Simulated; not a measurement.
# Ba2Ge4, RPBE: a self-consistent calculation at fixed positions

Program: an electronic-structure code (development build), plane waves with its own PAW datasets. The cell is strained, with displaced atoms. It was generated, and needn't be a real material.

## Input

Lengths are in Å, energies in eV and positions fractional. Keys for the starting density, mixing and convergence are left out.

```yaml
crystal:
  lattice:
    - [0.005249, 4.733931, 0.000482]
    - [4.641453, 0.005249, -0.060378]
    - [2.416876, 2.368843, -7.538139]
  atoms:
    - { symbol: Ba, position: [0.012987, 0.009065, 0.988643] }
    - { symbol: Ba, position: [0.743036, 0.254855, 0.498311] }
    - { symbol: Ge, position: [0.411051, 0.40117, 0.172697] }
    - { symbol: Ge, position: [0.171121, 0.671513, 0.671216] }
    - { symbol: Ge, position: [0.333335, 0.83329, 0.334742] }
    - { symbol: Ge, position: [0.588791, 0.579969, 0.824544] }
kpoints:
  mp_grid: { grid: [4, 4, 3], shift: [0.0, 0.0, 0.5] }
magnetization:
  spin_polarized: false
scf:
  occupations: { method: fermi_dirac, width: 0.036 }
  lower_state_search: "off"
hamiltonian:
  pseudopotentials: { kind: paw }
  xc: rpbe
basis:
  ecutwfc: 420
```

## Result

- Free energy: -29123.9332 eV per cell, -4853.9889 eV per atom (its zero depends on the PAW datasets)
- Energy extrapolated to zero smearing: -29123.9261 eV per cell
- Valence electrons: 76
- k-points at the start of the run: 26
- Spin: not polarised

Electrons near each atom are the smooth valence density's integral over a sphere (radii in Å: Ba 1.40, Ge 1.40). The spheres may overlap, only waves up to 11 Å⁻¹ are summed, and the values aren't ionic charges.

| Atom | Electrons |
|---|---|
| Ba 1 | 7.39 |
| Ba 2 | 7.37 |
| Ge 3 | 12.91 |
| Ge 4 | 12.96 |
| Ge 5 | 12.94 |
| Ge 6 | 12.92 |

Long-wave Fourier components of the smooth valence density, as its integral over the cell times exp(-iG·r), in electrons:

| h k l | d, Å | Re | Im |
|---|---|---|---|
| 0 0 1 | 7.506 | -0.86 | 0.85 |
| 1 0 0 | 4.515 | -14.4 | -14.9 |
| 1 0 1 | 4.514 | -13.1 | 13.7 |
| 0 1 1 | 4.466 | -14.6 | -15.2 |
| 0 1 0 | 4.402 | -13.6 | 12.8 |
| 0 0 2 | 3.753 | -14.3 | 0.99 |
| 0 1 2 | 3.447 | 5.27 | -4.49 |
| 1 0 -1 | 3.439 | 5.98 | -4.77 |
| 1 0 2 | 3.439 | 5.15 | 5.16 |
| 0 1 -1 | 3.360 | 5.92 | 3.49 |
| 1 1 1 | 3.317 | -0.04 | 2.01 |
| 1 -1 0 | 3.310 | -0.04 | -1.62 |
| 1 1 2 | 3.055 | 25.3 | 0.26 |
| 1 -1 -1 | 3.049 | 25.5 | -0.52 |

This state isn't known to be the ground state.
